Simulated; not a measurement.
# Ge2Th2O8, PBE: a self-consistent calculation at fixed positions

Program: an electronic-structure code (development build), plane waves with its own PAW datasets. The cell is disordered. It was generated, and needn't be a real material.

## Input

Lengths are in Å, energies in eV and positions fractional. Keys for the starting density, mixing and convergence are left out.

```yaml
crystal:
  lattice:
    - [5.71911, -0.267702, 0.909978]
    - [0.883825, 5.582721, -0.831043]
    - [-0.477663, -0.526624, 5.932939]
  atoms:
    - { symbol: Ge, position: [0.409597, 0.291405, 0.626181] }
    - { symbol: Ge, position: [0.473129, 0.681853, 0.939182] }
    - { symbol: Th, position: [0.905313, 0.161077, 0.857196] }
    - { symbol: Th, position: [0.132809, 0.620589, 0.352769] }
    - { symbol: O, position: [0.104541, 0.593385, 0.832604] }
    - { symbol: O, position: [0.659519, 0.953997, 0.477403] }
    - { symbol: O, position: [0.678406, 0.554443, 0.215874] }
    - { symbol: O, position: [0.373826, 0.948911, 0.736995] }
    - { symbol: O, position: [0.728626, 0.406021, 0.460521] }
    - { symbol: O, position: [0.821515, 0.770445, 0.059868] }
    - { symbol: O, position: [0.811161, 0.668339, 0.737541] }
    - { symbol: O, position: [0.261333, 0.034371, 0.129374] }
kpoints:
  mp_grid: { grid: [3, 3, 3], shift: [0.5, 0.5, 0.5] }
magnetization:
  spin_polarized: false
scf:
  occupations: { method: fermi_dirac }
  lower_state_search: "off"
hamiltonian:
  pseudopotentials: { kind: paw }
  xc: pbe
basis:
  ecutwfc: 420
```

## Result

- Free energy: -39581.4154 eV per cell, -3298.4513 eV per atom (its zero depends on the PAW datasets)
- Energy extrapolated to zero smearing: -39581.2868 eV per cell
- Valence electrons: 100
- k-points at the start of the run: 14
- Spin: not polarised

Electrons near each atom are the smooth valence density's integral over a sphere (radii in Å: Ge 1.40, Th 1.40, O 0.95). The spheres may overlap, only waves up to 11 Å⁻¹ are summed, and the values aren't ionic charges.

| Atom | Electrons |
|---|---|
| Ge 1 | 12.74 |
| Ge 2 | 12.76 |
| Th 3 | 8.28 |
| Th 4 | 8.29 |
| O 5 | 5.46 |
| O 6 | 5.35 |
| O 7 | 5.37 |
| O 8 | 5.43 |
| O 9 | 5.37 |
| O 10 | 5.41 |
| O 11 | 5.42 |
| O 12 | 5.39 |

Long-wave Fourier components of the smooth valence density, as its integral over the cell times exp(-iG·r), in electrons:

| h k l | d, Å | Re | Im |
|---|---|---|---|
| 0 0 1 | 5.764 | 4.01 | 15.4 |
| 1 0 0 | 5.744 | -11.7 | 2.18 |
| 0 1 0 | 5.510 | -9.95 | 12.2 |
| 0 1 -1 | 4.603 | -3.00 | 15.3 |
| 1 0 1 | 4.301 | 8.64 | -7.97 |
| 1 1 0 | 4.210 | -6.03 | -2.94 |
| 1 0 -1 | 3.870 | -0.94 | 3.75 |
| 1 -1 0 | 3.778 | 4.10 | -6.40 |
| 1 1 -1 | 3.603 | 11.3 | -15.3 |
| 1 -1 1 | 3.581 | 2.01 | 11.9 |
| 0 1 1 | 3.561 | 5.51 | 18.4 |
| 1 1 1 | 3.227 | 0.68 | -20.0 |
| 0 0 2 | 2.882 | 1.05 | 0.37 |
| 2 0 0 | 2.872 | -3.92 | 9.99 |

This state isn't known to be the ground state.
